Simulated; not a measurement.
# Se3Sb10, PBE: a self-consistent calculation at fixed positions

Program: an electronic-structure code (development build), plane waves with its own PAW datasets. The cell is a known structure type with other elements put in, then strained and with its atoms displaced. It was generated, and needn't be a real material.

## Input

Lengths are in Å, energies in eV and positions fractional. Keys for the starting density, mixing and convergence are left out.

```yaml
crystal:
  lattice:
    - [4.208281, 0.00101, 0.009254]
    - [-2.103266, 3.645749, 0.00731]
    - [-2.049542, 1.295802, 24.769065]
  atoms:
    - { symbol: Se, position: [0.987896, 0.994726, 0.999696] }
    - { symbol: Sb, position: [0.768092, 0.34474, 0.086788] }
    - { symbol: Sb, position: [0.300156, 0.686018, 0.921218] }
    - { symbol: Se, position: [0.397857, 0.650352, 0.148781] }
    - { symbol: Se, position: [0.63306, 0.414246, 0.850113] }
    - { symbol: Sb, position: [0.087111, 0.943438, 0.233343] }
    - { symbol: Sb, position: [0.961942, 0.083495, 0.765457] }
    - { symbol: Sb, position: [0.802678, 0.255303, 0.308103] }
    - { symbol: Sb, position: [0.255585, 0.783188, 0.691531] }
    - { symbol: Sb, position: [0.458675, 0.529987, 0.390256] }
    - { symbol: Sb, position: [0.506358, 0.478323, 0.604945] }
    - { symbol: Sb, position: [0.165922, 0.800523, 0.449993] }
    - { symbol: Sb, position: [0.861544, 0.181672, 0.54451] }
kpoints:
  mp_grid: { grid: [5, 5, 1], shift: [0.5, 0.5, 0.5] }
magnetization:
  spin_polarized: false
scf:
  occupations: { method: fermi_dirac }
  lower_state_search: "off"
hamiltonian:
  pseudopotentials: { kind: paw }
  xc: pbe
basis:
  ecutwfc: 420
```

## Result

- Free energy: -81251.8945 eV per cell, -6250.1457 eV per atom (its zero depends on the PAW datasets)
- Energy extrapolated to zero smearing: -81251.8345 eV per cell
- Valence electrons: 198
- k-points at the start of the run: 13
- Spin: not polarised

Electrons near each atom are the smooth valence density's integral over a sphere (radii in Å: Se 1.40, Sb 1.40). The spheres may overlap, only waves up to 11 Å⁻¹ are summed, and the values aren't ionic charges.

| Atom | Electrons |
|---|---|
| Se 1 | 14.82 |
| Sb 2 | 12.84 |
| Sb 3 | 12.77 |
| Se 4 | 14.90 |
| Se 5 | 14.83 |
| Sb 6 | 12.95 |
| Sb 7 | 12.93 |
| Sb 8 | 13.01 |
| Sb 9 | 13.01 |
| Sb 10 | 13.15 |
| Sb 11 | 13.11 |
| Sb 12 | 13.14 |
| Sb 13 | 13.11 |

Long-wave Fourier components of the smooth valence density, as its integral over the cell times exp(-iG·r), in electrons:

| h k l | d, Å | Re | Im |
|---|---|---|---|
| 0 0 1 | 24.769 | 1.20 | -1.39 |
| 0 0 2 | 12.385 | 1.27 | 0.03 |
| 0 0 3 | 8.256 | -2.07 | -0.58 |
| 0 0 4 | 6.192 | -8.69 | 0.66 |
| 0 0 5 | 4.954 | 2.47 | 4.26 |
| 0 0 6 | 4.128 | -11.5 | 1.75 |
| 1 0 0 | 3.643 | 5.43 | -3.54 |
| 0 1 0 | 3.641 | -7.52 | 4.08 |
| 1 -1 -1 | 3.640 | 0.87 | -6.67 |
| 0 1 1 | 3.631 | 4.80 | 3.16 |
| 1 -1 0 | 3.627 | -0.30 | 7.14 |
| 1 0 -1 | 3.626 | 4.26 | 7.28 |
| 1 0 1 | 3.582 | 5.59 | 1.71 |
| 1 -1 -2 | 3.576 | -10.6 | 2.04 |

This state isn't known to be the ground state.
